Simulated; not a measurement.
# O6Sr2Hf2, r2SCAN with spin-orbit coupling: a self-consistent calculation at fixed positions

Program: an electronic-structure code (development build), plane waves with its own PAW datasets. The cell is strained, with displaced atoms. It was generated, and needn't be a real material.

## Input

Lengths are in Å, energies in eV and positions fractional. Keys for the starting density, mixing and convergence are left out.

```yaml
crystal:
  lattice:
    - [8.210186, 0.040135, 0.133391]
    - [0.020068, 4.218442, -0.053029]
    - [0.066695, -0.053029, 4.162272]
  atoms:
    - { symbol: O, position: [0.255413, 0.992614, 0.991436] }
    - { symbol: O, position: [0.755656, 0.008037, 0.012405] }
    - { symbol: O, position: [0.997985, 0.483717, 0.006323] }
    - { symbol: O, position: [0.502129, 0.493672, 0.996272] }
    - { symbol: O, position: [0.999974, 0.022199, 0.518646] }
    - { symbol: O, position: [0.500413, 0.016172, 0.485929] }
    - { symbol: Sr, position: [0.250074, 0.471848, 0.512255] }
    - { symbol: Sr, position: [0.744469, 0.494437, 0.501143] }
    - { symbol: Hf, position: [0.002765, 0.995306, 0.999833] }
    - { symbol: Hf, position: [0.49257, 0.995241, 0.990446] }
kpoints:
  mp_grid: { grid: [3, 4, 4], shift: [0.0, 0.0, 0.0] }
magnetization:
  noncollinear: true
  spin_orbit: true
scf:
  occupations: { method: fermi_dirac }
hamiltonian:
  pseudopotentials: { kind: paw_fr }
  xc: r2scan
basis:
  ecutwfc: 500
```

## Result

- Free energy: -41947.9610 eV per cell, -4194.7961 eV per atom (its zero depends on the PAW datasets)
- Energy extrapolated to zero smearing: -41947.9610 eV per cell
- Valence electrons: 108
- k-points at the start of the run: 26
- Spin: spinor wavefunctions, with every site's spin moment under 0.01 μB

Electrons near each atom are the smooth valence density's integral over a sphere (radii in Å: O 0.95, Sr 1.40, Hf 1.40). The spheres may overlap, only waves up to 11 Å⁻¹ are summed, and the values aren't ionic charges.

| Atom | Electrons |
|---|---|
| O 1 | 5.83 |
| O 2 | 5.76 |
| O 3 | 5.75 |
| O 4 | 5.75 |
| O 5 | 5.77 |
| O 6 | 5.77 |
| Sr 7 | 7.95 |
| Sr 8 | 7.94 |
| Hf 9 | 24.45 |
| Hf 10 | 24.47 |

Long-wave Fourier components of the smooth valence density, as the integral over the cell of the density times exp(-iG·r), in electrons:

| h k l | d, Å | Re | Im |
|---|---|---|---|
| 1 0 0 | 8.207 | -0.26 | -1.34 |
| 0 1 0 | 4.217 | 39.2 | -2.23 |
| 0 0 1 | 4.160 | 39.0 | 1.72 |
| 2 0 0 | 4.103 | 38.8 | 1.48 |
| 1 1 0 | 3.767 | -0.04 | -1.98 |
| 1 0 1 | 3.760 | 1.44 | -1.57 |
| 1 -1 0 | 3.735 | 0.50 | -0.91 |
| 1 0 -1 | 3.663 | -0.87 | -0.69 |
| 0 1 -1 | 3.000 | 34.7 | 1.68 |
| 2 0 1 | 2.970 | 34.3 | 2.81 |
| 2 1 0 | 2.956 | 34.1 | 2.20 |
| 2 -1 0 | 2.926 | 33.9 | 1.68 |
| 0 1 1 | 2.924 | 34.1 | 3.16 |
| 2 0 -1 | 2.875 | 33.6 | 1.11 |

This state isn't known to be the ground state.
